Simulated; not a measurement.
# Ni2TaSi, PBE: a self-consistent calculation at fixed positions

Program: an electronic-structure code (development build), plane waves with its own PAW datasets. The cell is a known structure type with other elements put in, then strained and with its atoms displaced. It was generated, and needn't be a real material.

## Input

Lengths are in Å, energies in eV and positions fractional. Keys for the starting density, mixing and convergence are left out.

```yaml
crystal:
  lattice:
    - [-0.008013, 2.952982, 2.963717]
    - [2.951535, -0.003564, 2.959268]
    - [2.956003, 2.953001, -0.008032]
  atoms:
    - { symbol: Ni, position: [0.24971, 0.267783, 0.224038] }
    - { symbol: Ni, position: [0.761241, 0.755232, 0.765981] }
    - { symbol: Ta, position: [0.468777, 0.497049, 0.530639] }
    - { symbol: Si, position: [0.97226, 0.022719, 0.004082] }
kpoints:
  mp_grid: { grid: [5, 5, 5], shift: [0.5, 0.5, 0.0] }
magnetization:
  spin_polarized: false
scf:
  occupations: { method: gaussian, width: 0.1453 }
  lower_state_search: "off"
hamiltonian:
  pseudopotentials: { kind: paw }
  xc: pbe
basis:
  ecutwfc: 420
```

## Result

- Free energy: -22248.7377 eV per cell, -5562.1844 eV per atom (its zero depends on the PAW datasets)
- Energy extrapolated to zero smearing: -22248.7274 eV per cell
- Valence electrons: 53
- k-points at the start of the run: 63
- Spin: not polarised

Electrons near each atom are the smooth valence density's integral over a sphere (radii in Å: Ni 1.38, Ta 1.40, Si 1.40). The spheres may overlap, only waves up to 11 Å⁻¹ are summed, and the values aren't ionic charges.

| Atom | Electrons |
|---|---|
| Ni 1 | 18.15 |
| Ni 2 | 18.15 |
| Ta 3 | 11.45 |
| Si 4 | 3.66 |

Long-wave Fourier components of the smooth valence density, as its integral over the cell times exp(-iG·r), in electrons:

| h k l | d, Å | Re | Im |
|---|---|---|---|
| 0 0 1 | 3.422 | -2.12 | 1.55 |
| 1 0 0 | 3.422 | -4.89 | -1.26 |
| 0 1 0 | 3.415 | -7.21 | -0.28 |
| 1 1 1 | 3.410 | -9.75 | 0.12 |
| 1 1 0 | 2.966 | -19.7 | 4.37 |
| 0 1 1 | 2.958 | -19.6 | -0.21 |
| 1 0 1 | 2.955 | -19.3 | 0.27 |
| 1 0 -1 | 2.099 | 25.2 | -0.02 |
| 0 1 -1 | 2.094 | 25.0 | -1.46 |
| 2 1 1 | 2.092 | 25.0 | -1.54 |
| 1 -1 0 | 2.092 | 25.4 | 1.50 |
| 1 2 1 | 2.090 | 25.2 | -3.05 |
| 1 1 2 | 2.089 | 24.7 | -1.54 |
| 1 1 -1 | 1.790 | -5.07 | -0.71 |

This state isn't known to be the ground state.
